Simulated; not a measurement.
# Ru7Rh, r2SCAN: a self-consistent calculation at fixed positions

Program: an electronic-structure code (development build), plane waves with its own PAW datasets. The cell is a crystal's, with a point defect. It was generated, and needn't be a real material.

## Input

Lengths are in Å, energies in eV and positions fractional. Keys for the starting density, mixing and convergence are left out.

```yaml
crystal:
  lattice:
    - [-0.182007, 3.62548, 3.686313]
    - [3.539683, -0.048865, 3.553171]
    - [3.696551, 3.649206, -0.205734]
  atoms:
    - { symbol: Ru, position: [0.007344, 0.030371, 0.959619] }
    - { symbol: Ru, position: [0.035659, 0.956697, 0.458944] }
    - { symbol: Ru, position: [0.986977, 0.508794, 0.000439] }
    - { symbol: Ru, position: [0.021905, 0.508586, 0.477429] }
    - { symbol: Ru, position: [0.473046, 0.046634, 0.03097] }
    - { symbol: Ru, position: [0.533497, 0.909095, 0.536231] }
    - { symbol: Rh, position: [0.46251, 0.560967, 0.990935] }
    - { symbol: Ru, position: [0.439605, 0.516745, 0.536378] }
kpoints:
  mp_grid: { grid: [4, 4, 4], shift: [0.0, 0.5, 0.5] }
magnetization:
  spin_polarized: false
scf:
  occupations: { method: methfessel_paxton, width: 0.0945 }
  lower_state_search: "off"
hamiltonian:
  pseudopotentials: { kind: paw }
  xc: r2scan
basis:
  ecutwfc: 500
```

## Result

- Free energy: -47643.4471 eV per cell, -5955.4309 eV per atom (its zero depends on the PAW datasets)
- Energy extrapolated to zero smearing: -47643.4466 eV per cell
- Valence electrons: 129
- k-points at the start of the run: 32
- Spin: not polarised

Electrons near each atom are the smooth valence density's integral over a sphere (radii in Å: Ru 1.40, Rh 1.40). The spheres may overlap, only waves up to 11 Å⁻¹ are summed, and the values aren't ionic charges.

| Atom | Electrons |
|---|---|
| Ru 1 | 15.76 |
| Ru 2 | 16.12 |
| Ru 3 | 15.77 |
| Ru 4 | 16.05 |
| Ru 5 | 15.79 |
| Ru 6 | 16.13 |
| Rh 7 | 17.21 |
| Ru 8 | 16.15 |

Long-wave Fourier components of the smooth valence density, as its integral over the cell times exp(-iG·r), in electrons:

| h k l | d, Å | Re | Im |
|---|---|---|---|
| 0 0 1 | 4.414 | 1.62 | 2.16 |
| 1 0 0 | 4.376 | 0.20 | -11.3 |
| 0 1 0 | 4.175 | -3.11 | 11.6 |
| 1 1 1 | 4.101 | 2.05 | -0.69 |
| 1 1 0 | 3.710 | 1.18 | -1.61 |
| 0 1 1 | 3.697 | -0.17 | -12.3 |
| 1 0 1 | 3.661 | -1.99 | -3.57 |
| 1 0 -1 | 2.747 | -0.96 | 5.00 |
| 0 1 -1 | 2.633 | 1.38 | -6.85 |
| 1 -1 0 | 2.612 | 0.59 | 8.31 |
| 1 1 2 | 2.591 | 0.38 | 8.78 |
| 2 1 1 | 2.580 | -1.79 | -1.86 |
| 1 2 1 | 2.507 | 0.70 | 8.23 |
| 1 1 -1 | 2.303 | -0.56 | -6.09 |

This state isn't known to be the ground state.
